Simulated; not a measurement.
# I6Cs2Te, r2SCAN with spin-orbit coupling: a self-consistent calculation at fixed positions

Program: an electronic-structure code (development build), plane waves with its own PAW datasets. The cell matches entry 1534979 of the Crystallography Open Database, at 1.047 times its volume per atom.

## Input

Lengths are in Å, energies in eV and positions fractional. Keys for the starting density, mixing and convergence are left out.

```yaml
crystal:
  lattice:
    - [0.0, 5.941011, 5.941011]
    - [5.941011, 0.0, 5.941011]
    - [5.941011, 5.941011, 0.0]
  atoms:
    - { symbol: I, position: [0.75, 0.25, 0.25] }
    - { symbol: I, position: [0.25, 0.75, 0.25] }
    - { symbol: I, position: [0.25, 0.75, 0.75] }
    - { symbol: I, position: [0.75, 0.25, 0.75] }
    - { symbol: I, position: [0.25, 0.25, 0.75] }
    - { symbol: I, position: [0.75, 0.75, 0.25] }
    - { symbol: Cs, position: [0.25, 0.25, 0.25] }
    - { symbol: Cs, position: [0.75, 0.75, 0.75] }
    - { symbol: Te, position: [0.0, 0.0, 0.0] }
kpoints:
  mp_grid: { grid: [3, 3, 3], shift: [0.0, 0.0, 0.0] }
magnetization:
  noncollinear: true
  spin_orbit: true
scf:
  occupations: { method: fermi_dirac }
hamiltonian:
  pseudopotentials: { kind: paw_fr }
  xc: r2scan
basis:
  ecutwfc: 500
```

## Result

- Free energy: -63434.2503 eV per cell, -7048.2500 eV per atom (its zero depends on the PAW datasets)
- Energy extrapolated to zero smearing: -63434.2499 eV per cell
- Valence electrons: 136
- k-points at the start of the run: 4
- Spin: spinor wavefunctions, with every site's spin moment under 0.01 μB

Electrons near each atom are the smooth valence density's integral over a sphere (radii in Å: I 1.40, Cs 1.40, Te 1.40). The spheres may overlap, only waves up to 11 Å⁻¹ are summed, and the values aren't ionic charges.

| Atom | Electrons |
|---|---|
| I 1 | 15.06 |
| I 2 | 15.06 |
| I 3 | 15.06 |
| I 4 | 15.06 |
| I 5 | 15.06 |
| I 6 | 15.06 |
| Cs 7 | 6.65 |
| Cs 8 | 6.65 |
| Te 9 | 13.80 |

Long-wave Fourier components of the smooth valence density, as its integral over the cell times exp(-iG·r), in electrons:

| h k l | d, Å | Re | Im |
|---|---|---|---|
| 0 0 1 | 6.860 | 14.0 | 0.00 |
| 0 1 0 | 6.860 | 14.0 | 0.00 |
| 1 0 0 | 6.860 | 14.0 | 0.00 |
| 1 1 1 | 6.860 | 14.0 | 0.00 |
| 0 1 1 | 5.941 | 29.7 | 0.00 |
| 1 0 1 | 5.941 | 29.7 | 0.00 |
| 1 1 0 | 5.941 | 29.7 | 0.00 |
| 0 1 -1 | 4.201 | -4.32 | 0.00 |
| 1 0 -1 | 4.201 | -4.32 | 0.00 |
| 1 1 2 | 4.201 | -4.32 | 0.00 |
| 1 2 1 | 4.201 | -4.32 | 0.00 |
| 1 -1 0 | 4.201 | -4.32 | 0.00 |
| 2 1 1 | 4.201 | -4.32 | 0.00 |
| 0 1 2 | 3.583 | 10.6 | 0.00 |

This state isn't known to be the ground state.
